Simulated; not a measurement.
# Sr8O8, PBE +U: a self-consistent calculation at fixed positions

Program: an electronic-structure code (development build), plane waves with its own PAW datasets. The cell is a crystal's, with a point defect. It was generated, and needn't be a real material.

## Input

Lengths are in Å, energies in eV and positions fractional. Keys for the starting density, mixing and convergence are left out.

```yaml
crystal:
  lattice:
    - [0.0, 5.12034355, 5.12034355]
    - [5.12034355, 0.0, 5.12034355]
    - [5.12034355, 5.12034355, 0.0]
  atoms:
    - { symbol: Sr, position: [0.0, 0.0, 0.0] }
    - { symbol: Sr, position: [0.009441156, 0.009441156, 0.490558844] }
    - { symbol: Sr, position: [0.009441156, 0.490558844, 0.009441156] }
    - { symbol: Sr, position: [0.009441156, 0.490558844, 0.490558844] }
    - { symbol: Sr, position: [0.490558844, 0.009441156, 0.009441156] }
    - { symbol: Sr, position: [0.490558844, 0.009441156, 0.490558844] }
    - { symbol: Sr, position: [0.490558844, 0.490558844, 0.009441156] }
    - { symbol: Sr, position: [0.5, 0.5, 0.5] }
    - { symbol: O, position: [0.25, 0.25, 0.25] }
    - { symbol: O, position: [0.25, 0.25, 0.75] }
    - { symbol: O, position: [0.25, 0.75, 0.25] }
    - { symbol: O, position: [0.25, 0.75, 0.75] }
    - { symbol: O, position: [0.75, 0.25, 0.25] }
    - { symbol: O, position: [0.75, 0.25, 0.75] }
    - { symbol: O, position: [0.75, 0.75, 0.25] }
    - { symbol: O, position: [0.75, 0.75, 0.75], spin: 1.0 }
kpoints:
  mp_grid: { grid: [3, 3, 3], shift: [0.0, 0.0, 0.0] }
magnetization:
  spin_polarized: true
scf:
  occupations: { method: fermi_dirac }
hamiltonian:
  pseudopotentials: { kind: paw }
  xc: pbe
  hubbard:
    projectors: all-electron-ortho-atomic
    sites: [{ species: O, l: p, u_eff: 8.13 }]
basis:
  ecutwfc: 420
total_charge: 1
```

## Result

- Free energy: -32910.3040 eV per cell, -2056.8940 eV per atom (its zero depends on the PAW datasets)
- Energy extrapolated to zero smearing: -32910.3040 eV per cell
- Valence electrons: 127
- k-points at the start of the run: 14 (the crystal's symmetry wasn't imposed)
- Spin: collinear
- Total spin moment of the cell: about 1.0 μB

Electrons near each atom are the smooth valence density's integral over a sphere (radii in Å: Sr 1.40, O 0.95). The spheres may overlap, only waves up to 11 Å⁻¹ are summed, and the values aren't ionic charges. The spin moments are the program's own, from other spheres that don't overlap.

| Atom | Electrons | Spin moment, μB |
|---|---|---|
| Sr 1 | 8.10 | 0.00 |
| Sr 2 | 8.10 | 0.00 |
| Sr 3 | 8.10 | 0.00 |
| Sr 4 | 8.10 | 0.00 |
| Sr 5 | 8.10 | 0.00 |
| Sr 6 | 8.10 | 0.00 |
| Sr 7 | 8.10 | 0.00 |
| Sr 8 | 8.10 | 0.00 |
| O 9 | 5.80 | 0.01 |
| O 10 | 5.74 | 0.00 |
| O 11 | 5.74 | 0.00 |
| O 12 | 5.74 | 0.00 |
| O 13 | 5.74 | 0.00 |
| O 14 | 5.74 | 0.00 |
| O 15 | 5.74 | 0.00 |
| O 16 | 5.47 | 0.90 |

Long-wave Fourier components of the smooth valence density, as its integral over the cell times exp(-iG·r), in electrons:

| h k l | d, Å | Re | Im |
|---|---|---|---|
| 0 0 1 | 5.912 | 0.00 | -3.07 |
| 0 1 0 | 5.912 | 0.00 | -3.02 |
| 1 0 0 | 5.912 | 0.00 | -3.02 |
| 1 1 1 | 5.912 | 0.00 | 3.07 |
| 0 1 1 | 5.120 | 0.36 | 0.00 |
| 1 0 1 | 5.120 | 0.36 | 0.00 |
| 1 1 0 | 5.120 | 0.44 | 0.00 |
| 1 2 1 | 3.621 | -0.19 | 0.00 |
| 2 1 1 | 3.621 | -0.19 | 0.00 |
| 0 1 -1 | 3.621 | -0.19 | 0.00 |
| 1 0 -1 | 3.621 | -0.19 | 0.00 |
| 1 1 2 | 3.621 | -0.25 | 0.00 |
| 0 1 2 | 3.088 | 0.00 | -0.23 |
| 0 2 1 | 3.088 | 0.00 | -0.39 |

This state isn't known to be the ground state.
